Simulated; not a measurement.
# Mn3Rh3As3, r2SCAN: a self-consistent calculation at fixed positions

Program: an electronic-structure code (development build), plane waves with its own PAW datasets. The cell is strained, with displaced atoms. It was generated, and needn't be a real material.

## Input

Lengths are in Å, energies in eV and positions fractional. Keys for the starting density, mixing and convergence are left out.

```yaml
crystal:
  lattice:
    - [6.429575, -0.082029, -0.014429]
    - [-3.285827, 5.691711, 0.071307]
    - [-0.008267, 0.042404, 3.704048]
  atoms:
    - { symbol: Mn, position: [0.569344, 0.008307, 0.500728] }
    - { symbol: Mn, position: [0.428229, 0.414928, 0.462022] }
    - { symbol: Mn, position: [0.03694, 0.59472, 0.430933] }
    - { symbol: Rh, position: [0.261668, 0.042361, 0.008057] }
    - { symbol: Rh, position: [0.785668, 0.745689, 0.979883] }
    - { symbol: Rh, position: [0.987705, 0.245761, 0.977337] }
    - { symbol: As, position: [0.991362, 0.008529, 0.482474] }
    - { symbol: As, position: [0.346275, 0.707265, 0.051566] }
    - { symbol: As, position: [0.651995, 0.340813, 0.01582] }
kpoints:
  mp_grid: { grid: [3, 3, 5], shift: [0.5, 0.0, 0.5] }
magnetization:
  spin_polarized: false
scf:
  occupations: { method: fermi_dirac, width: 0.0183 }
  lower_state_search: "off"
hamiltonian:
  pseudopotentials: { kind: paw }
  xc: r2scan
basis:
  ecutwfc: 500
```

## Result

- Free energy: -45548.1892 eV per cell, -5060.9099 eV per atom (its zero depends on the PAW datasets)
- Energy extrapolated to zero smearing: -45548.1829 eV per cell
- Valence electrons: 141
- k-points at the start of the run: 23
- Spin: not polarised

Electrons near each atom are the smooth valence density's integral over a sphere (radii in Å: Mn 1.40, Rh 1.40, As 1.40). The spheres may overlap, only waves up to 11 Å⁻¹ are summed, and the values aren't ionic charges.

| Atom | Electrons |
|---|---|
| Mn 1 | 14.36 |
| Mn 2 | 14.35 |
| Mn 3 | 14.42 |
| Rh 4 | 16.70 |
| Rh 5 | 16.57 |
| Rh 6 | 16.44 |
| As 7 | 14.72 |
| As 8 | 14.41 |
| As 9 | 14.68 |

Long-wave Fourier components of the smooth valence density, as the integral over the cell of the density times exp(-iG·r), in electrons:

| h k l | d, Å | Re | Im |
|---|---|---|---|
| 1 -1 0 | 5.649 | 4.53 | -4.98 |
| 0 1 0 | 5.648 | 7.57 | -3.00 |
| 1 0 0 | 5.527 | 3.82 | -1.82 |
| 0 0 1 | 3.703 | 14.4 | -11.0 |
| 1 -2 0 | 3.285 | 7.92 | 5.37 |
| 2 -1 0 | 3.214 | 9.94 | 11.9 |
| 1 1 0 | 3.214 | 6.10 | -0.61 |
| 0 1 1 | 3.130 | 2.08 | 4.59 |
| 1 -1 -1 | 3.118 | 2.44 | -9.65 |
| 1 0 1 | 3.087 | -5.54 | 3.66 |
| 1 -1 1 | 3.076 | -1.40 | -1.24 |
| 1 0 -1 | 3.066 | 6.41 | 1.49 |
| 0 1 -1 | 3.065 | -4.96 | -6.78 |
| 2 -2 0 | 2.824 | 14.7 | -12.6 |

This state isn't known to be the ground state. Spin polarisation was switched off, and a magnetic state may lie much lower.
